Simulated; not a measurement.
# AgNO2, HSE06: a self-consistent calculation at fixed positions

Program: an electronic-structure code (development build), plane waves with its own PAW datasets. The cell is strained, with displaced atoms. It was generated, and needn't be a real material.

## Input

Lengths are in Å, energies in eV and positions fractional. Keys for the starting density, mixing and convergence are left out.

```yaml
crystal:
  lattice:
    - [-1.749362, 3.124063, 2.576795]
    - [3.493641, 0.008794, -0.013916]
    - [1.764767, 3.154553, -2.60261]
  atoms:
    - { symbol: Ag, position: [0.980424, 0.986227, 0.002752] }
    - { symbol: "N", position: [0.409371, 0.386314, 0.604488] }
    - { symbol: O, position: [0.660157, 0.485518, 0.676391] }
    - { symbol: O, position: [0.350302, 0.50595, 0.323064] }
kpoints:
  mp_grid: { grid: [3, 4, 3], shift: [0, 0, 0] }
magnetization:
  spin_polarized: false
scf:
  occupations: { method: gaussian, width: 0.1891 }
hamiltonian:
  pseudopotentials: { kind: paw }
  xc: hse06
basis:
  ecutwfc: 420
```

## Result

The hybrid ran on the mesh above. Its free energy and density were then corrected to a 5×6×5 mesh, by adding the change that a PBE run showed between the two meshes.

- Free energy: -9106.4576 eV per cell, -2276.6144 eV per atom (its zero depends on the PAW datasets)
- Valence electrons: 36
- k-points at the start of the run: 19
- Spin: not polarised

Electrons near each atom are the smooth valence density's integral over a sphere (radii in Å: Ag 1.40, N 1.02, O 0.95). The spheres may overlap, only waves up to 11 Å⁻¹ are summed, and the values aren't ionic charges.

| Atom | Electrons |
|---|---|
| Ag 1 | 17.94 |
| N 2 | 6.82 |
| O 3 | 6.32 |
| O 4 | 6.06 |

Long-wave Fourier components of the smooth valence density, as the integral over the cell of the density times exp(-iG·r), in electrons:

| h k l | d, Å | Re | Im |
|---|---|---|---|
| 0 0 1 | 4.005 | 7.55 | 2.03 |
| 1 0 0 | 3.973 | 6.07 | -0.11 |
| 1 0 1 | 3.139 | 11.6 | 1.31 |
| 0 1 1 | 3.059 | 20.5 | 1.22 |
| 1 -1 0 | 3.046 | 20.5 | -0.26 |
| 1 -1 -1 | 2.905 | 1.19 | -0.37 |
| 0 1 0 | 2.883 | 1.54 | -1.20 |
| 1 0 -1 | 2.583 | 19.6 | 3.77 |
| 0 1 2 | 2.141 | 11.2 | 1.91 |
| 1 -1 1 | 2.124 | 11.4 | 1.59 |
| 1 1 1 | 2.123 | 10.2 | 0.45 |
| 2 -1 0 | 2.123 | 9.97 | 0.27 |
| 0 0 2 | 2.003 | 5.17 | -2.09 |
| 2 0 0 | 1.986 | 6.62 | 3.81 |

This state isn't known to be the ground state.
